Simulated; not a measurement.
# Na4HgP2, r2SCAN: a self-consistent calculation at fixed positions

Program: an electronic-structure code (development build), plane waves with its own PAW datasets. The cell is disordered. It was generated, and needn't be a real material.

## Input

Lengths are in Å, energies in eV and positions fractional. Keys for the starting density, mixing and convergence are left out.

```yaml
crystal:
  lattice:
    - [6.10431, 0.063123, -0.434991]
    - [-0.747328, 5.17396, -0.805837]
    - [0.355782, -1.098695, 6.248628]
  atoms:
    - { symbol: Na, position: [0.690226, 0.677109, 0.697149] }
    - { symbol: Na, position: [0.012564, 0.253913, 0.778129] }
    - { symbol: Hg, position: [0.742137, 0.292059, 0.19573] }
    - { symbol: P, position: [0.446915, 0.099864, 0.646212] }
    - { symbol: P, position: [0.627873, 0.832607, 0.292075] }
    - { symbol: Na, position: [0.227702, 0.472181, 0.377049] }
    - { symbol: Na, position: [0.268898, 0.877081, 0.00098] }
kpoints:
  mp_grid: { grid: [3, 4, 3], shift: [0.5, 0.5, 0.5] }
magnetization:
  spin_polarized: false
scf:
  occupations: { method: cold, width: 0.0267 }
  lower_state_search: "off"
hamiltonian:
  pseudopotentials: { kind: paw }
  xc: r2scan
basis:
  ecutwfc: 500
```

## Result

- Free energy: -21301.0530 eV per cell, -3043.0076 eV per atom (its zero depends on the PAW datasets)
- Energy extrapolated to zero smearing: -21301.0532 eV per cell
- Valence electrons: 66
- k-points at the start of the run: 18
- Spin: not polarised

Electrons near each atom are the smooth valence density's integral over a sphere (radii in Å: Na 1.40, Hg 1.40, P 1.39). The spheres may overlap, only waves up to 11 Å⁻¹ are summed, and the values aren't ionic charges.

| Atom | Electrons |
|---|---|
| Na 1 | 8.23 |
| Na 2 | 8.24 |
| Hg 3 | 18.55 |
| P 4 | 4.17 |
| P 5 | 4.19 |
| Na 6 | 8.22 |
| Na 7 | 8.23 |

Long-wave Fourier components of the smooth valence density, as its integral over the cell times exp(-iG·r), in electrons:

| h k l | d, Å | Re | Im |
|---|---|---|---|
| 1 0 0 | 6.065 | -2.28 | 10.1 |
| 0 0 1 | 5.995 | 3.48 | -7.39 |
| 0 1 0 | 4.955 | -5.37 | -11.9 |
| 0 1 -1 | 4.649 | 18.5 | -8.67 |
| 1 0 -1 | 4.395 | -4.09 | -3.41 |
| 1 0 1 | 4.144 | 8.89 | 5.07 |
| 1 -1 0 | 4.114 | -13.2 | 5.22 |
| 1 -1 1 | 3.839 | -13.7 | 9.39 |
| 1 1 0 | 3.610 | 5.93 | -14.3 |
| 1 1 -1 | 3.557 | 1.41 | 5.00 |
| 0 1 1 | 3.318 | -0.98 | 3.77 |
| 1 -1 -1 | 3.072 | -9.15 | -25.0 |
| 0 1 -2 | 3.051 | 10.8 | 18.3 |
| 2 0 0 | 3.033 | -22.4 | -7.63 |

This state isn't known to be the ground state.
